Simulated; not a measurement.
# In5IrYb, PBEsol with spin-orbit coupling: a self-consistent calculation at fixed positions

Program: an electronic-structure code (development build), plane waves with its own PAW datasets. The cell matches entry 7222791 of the Crystallography Open Database, at 1.029 times its volume per atom.

## Input

Lengths are in Å, energies in eV and positions fractional. Keys for the starting density, mixing and convergence are left out.

```yaml
crystal:
  lattice:
    - [4.663403, 0.0, 0.0]
    - [0.0, 4.663403, 0.0]
    - [0.0, 0.0, 7.472287]
  atoms:
    - { symbol: In, position: [0.5, 0.5, 0.0] }
    - { symbol: Ir, position: [0.0, 0.0, 0.5] }
    - { symbol: In, position: [0.5, 0.0, 0.29974] }
    - { symbol: In, position: [0.0, 0.5, 0.29974] }
    - { symbol: In, position: [0.5, 0.0, 0.70026] }
    - { symbol: In, position: [0.0, 0.5, 0.70026] }
    - { symbol: Yb, position: [0.0, 0.0, 0.0] }
kpoints:
  mp_grid: { grid: [4, 4, 3], shift: [0.5, 0.5, 0.0] }
magnetization:
  noncollinear: true
  spin_orbit: true
scf:
  occupations: { method: fermi_dirac, width: 0.0643 }
hamiltonian:
  pseudopotentials: { kind: paw_fr }
  xc: pbesol
basis:
  ecutwfc: 420
```

## Result

- Free energy: -53161.4429 eV per cell, -7594.4918 eV per atom (its zero depends on the PAW datasets)
- Energy extrapolated to zero smearing: -53161.4059 eV per cell
- Valence electrons: 106
- k-points at the start of the run: 6
- Spin: spinor wavefunctions, with every site's spin moment under 0.01 μB

Electrons near each atom are the smooth valence density's integral over a sphere (radii in Å: In 1.40, Ir 1.40, Yb 1.40). The spheres may overlap, only waves up to 11 Å⁻¹ are summed, and the values aren't ionic charges.

| Atom | Electrons |
|---|---|
| In 1 | 11.48 |
| Ir 2 | 15.98 |
| In 3 | 11.53 |
| In 4 | 11.53 |
| In 5 | 11.53 |
| In 6 | 11.53 |
| Yb 7 | 22.04 |

Long-wave Fourier components of the smooth valence density, as the integral over the cell of the density times exp(-iG·r), in electrons:

| h k l | d, Å | Re | Im |
|---|---|---|---|
| 0 0 1 | 7.472 | 4.00 | 0.00 |
| 0 1 0 | 4.663 | 23.5 | 0.00 |
| 1 0 0 | 4.663 | 23.5 | 0.00 |
| 0 1 1 | 3.956 | -2.91 | 0.00 |
| 0 1 -1 | 3.956 | -2.91 | 0.00 |
| 1 0 1 | 3.956 | -2.91 | 0.00 |
| 1 0 -1 | 3.956 | -2.91 | 0.00 |
| 0 0 2 | 3.736 | 10.4 | 0.00 |
| 1 1 0 | 3.297 | 3.56 | 0.00 |
| 1 -1 0 | 3.297 | 3.56 | 0.00 |
| 1 1 1 | 3.017 | 23.3 | 0.00 |
| 1 1 -1 | 3.017 | 23.3 | 0.00 |
| 1 -1 1 | 3.017 | 23.3 | 0.00 |
| 1 -1 -1 | 3.017 | 23.3 | 0.00 |

This state isn't known to be the ground state.
